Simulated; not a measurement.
# V, r2SCAN +U: a self-consistent calculation at fixed positions

Program: an electronic-structure code (development build), plane waves with its own PAW datasets. The cell is a known structure type with other elements put in, at an estimated volume. It was generated, and needn't be a real material.

## Input

Lengths are in Å, energies in eV and positions fractional. Keys for the starting density, mixing and convergence are left out.

```yaml
crystal:
  lattice:
    - [-1.50685, 1.50685, 1.50685]
    - [1.50685, -1.50685, 1.50685]
    - [1.50685, 1.50685, -1.50685]
  atoms:
    - { symbol: V, position: [0.0, 0.0, 0.0] }
kpoints:
  mp_grid: { grid: [8, 8, 8], shift: [0.0, 0.0, 0.0] }
magnetization:
  spin_polarized: false
scf:
  occupations: { method: gaussian, width: 0.0276 }
  lower_state_search: "off"
hamiltonian:
  pseudopotentials: { kind: paw }
  xc: r2scan
  hubbard:
    projectors: all-electron-ortho-atomic
    sites: [{ species: V, l: d, u_eff: 4.07 }]
basis:
  ecutwfc: 500
```

## Result

- Free energy: -2912.2408 eV per cell, -2912.2408 eV per atom (its zero depends on the PAW datasets)
- Energy extrapolated to zero smearing: -2912.2405 eV per cell
- Valence electrons: 13
- k-points at the start of the run: 29
- Spin: not polarised

Electrons near each atom are the smooth valence density's integral over a sphere (radii in Å: V 1.40). The spheres may overlap, only waves up to 11 Å⁻¹ are summed, and the values aren't ionic charges.

| Atom | Electrons |
|---|---|
| V 1 | 12.46 |

Eigenvalues of the Hubbard occupation matrices (for one spin):

- V 1 3d: 0.29 0.29 0.47 0.47 0.47

Long-wave Fourier components of the smooth valence density, as its integral over the cell times exp(-iG·r), in electrons:

| h k l | d, Å | Re | Im |
|---|---|---|---|
| 0 0 1 | 2.131 | 6.06 | 0.00 |
| 0 1 0 | 2.131 | 6.06 | 0.00 |
| 0 1 -1 | 2.131 | 6.06 | 0.00 |
| 1 0 0 | 2.131 | 6.06 | 0.00 |
| 1 0 -1 | 2.131 | 6.06 | 0.00 |
| 1 -1 0 | 2.131 | 6.06 | 0.00 |
| 1 1 -1 | 1.507 | 3.72 | 0.00 |
| 1 -1 1 | 1.507 | 3.72 | 0.00 |
| 1 -1 -1 | 1.507 | 3.72 | 0.00 |
| 1 -2 1 | 1.230 | 2.43 | 0.00 |
| 0 1 1 | 1.230 | 2.43 | 0.00 |
| 0 1 -2 | 1.230 | 2.43 | 0.00 |
| 0 2 -1 | 1.230 | 2.43 | 0.00 |
| 1 0 1 | 1.230 | 2.43 | 0.00 |

A later search on this cell and these settings reached a lower state, so the state above isn't the ground state.
